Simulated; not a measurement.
# AgCrSe2CuSmO2, r2SCAN: a self-consistent calculation at fixed positions

Program: an electronic-structure code (development build), plane waves with its own PAW datasets. The cell is a stack of two films. It was generated, and needn't be a real material.

## Input

Lengths are in Å, energies in eV and positions fractional. Keys for the starting density, mixing and convergence are left out.

```yaml
crystal:
  lattice:
    - [3.64883, 0.008785, -0.000568]
    - [1.816805, -3.091993, -0.024201]
    - [-0.002011, 0.09778, 12.925262]
  atoms:
    - { symbol: Ag, position: [0.227065, 0.181857, 0.190863] }
    - { symbol: Cr, position: [0.936993, 0.824093, 0.49077], spin: 3.0 }
    - { symbol: Se, position: [0.259743, 0.184372, 0.395526] }
    - { symbol: Se, position: [0.897167, 0.865925, 0.050507] }
    - { symbol: Cu, position: [0.316841, 0.317536, 0.909843], spin: 1.0 }
    - { symbol: Sm, position: [0.980611, 0.024452, 0.696947], spin: 5.0 }
    - { symbol: O, position: [0.62204, 0.718628, 0.61975] }
    - { symbol: O, position: [0.326602, 0.355833, 0.766596] }
kpoints:
  mp_grid: { grid: [6, 6, 2], shift: [0.0, 0.5, 0.5] }
magnetization:
  spin_polarized: true
scf:
  occupations: { method: fermi_dirac }
hamiltonian:
  pseudopotentials: { kind: paw }
  xc: r2scan
basis:
  ecutwfc: 500
```

## Result

- Free energy: -37973.5857 eV per cell, -4746.6982 eV per atom (its zero depends on the PAW datasets)
- Energy extrapolated to zero smearing: -37973.5395 eV per cell
- Valence electrons: 112
- k-points at the start of the run: 36
- Spin: collinear
- Total spin moment of the cell: about 8.7 μB

Electrons near each atom are the smooth valence density's integral over a sphere (radii in Å: Ag 1.40, Cr 1.40, Se 1.40, Cu 1.40, Sm 1.40, O 0.95). The spheres may overlap, only waves up to 11 Å⁻¹ are summed, and the values aren't ionic charges. The spin moments are the program's own, from other spheres that don't overlap.

| Atom | Electrons | Spin moment, μB |
|---|---|---|
| Ag 1 | 17.93 | 0.00 |
| Cr 2 | 13.29 | 3.04 |
| Se 3 | 15.27 | -0.13 |
| Se 4 | 14.96 | 0.00 |
| Cu 5 | 18.55 | -0.02 |
| Sm 6 | 13.91 | 4.96 |
| O 7 | 5.72 | -0.01 |
| O 8 | 5.78 | -0.06 |

Long-wave Fourier components of the smooth valence density, as its integral over the cell times exp(-iG·r), in electrons:

| h k l | d, Å | Re | Im |
|---|---|---|---|
| 0 0 1 | 12.924 | 2.66 | 1.98 |
| 0 0 2 | 6.462 | 6.94 | -1.57 |
| 0 0 3 | 4.308 | -2.87 | -8.75 |
| 0 0 4 | 3.231 | -3.66 | 28.5 |
| 1 0 0 | 3.150 | 16.4 | -27.0 |
| 1 1 0 | 3.137 | -25.2 | 20.9 |
| 0 1 0 | 3.096 | 20.5 | -19.0 |
| 1 0 1 | 3.066 | -13.2 | -11.5 |
| 1 0 -1 | 3.055 | 3.28 | -3.74 |
| 1 1 -1 | 3.054 | 6.99 | -1.47 |
| 1 1 1 | 3.043 | -16.9 | 29.5 |
| 0 1 -1 | 3.021 | -1.50 | -2.71 |
| 0 1 1 | 3.001 | -11.3 | -19.8 |
| 1 0 2 | 2.840 | 28.0 | -0.90 |

This state isn't known to be the ground state. An open f shell has many self-consistent states, and a run often ends in a higher one.
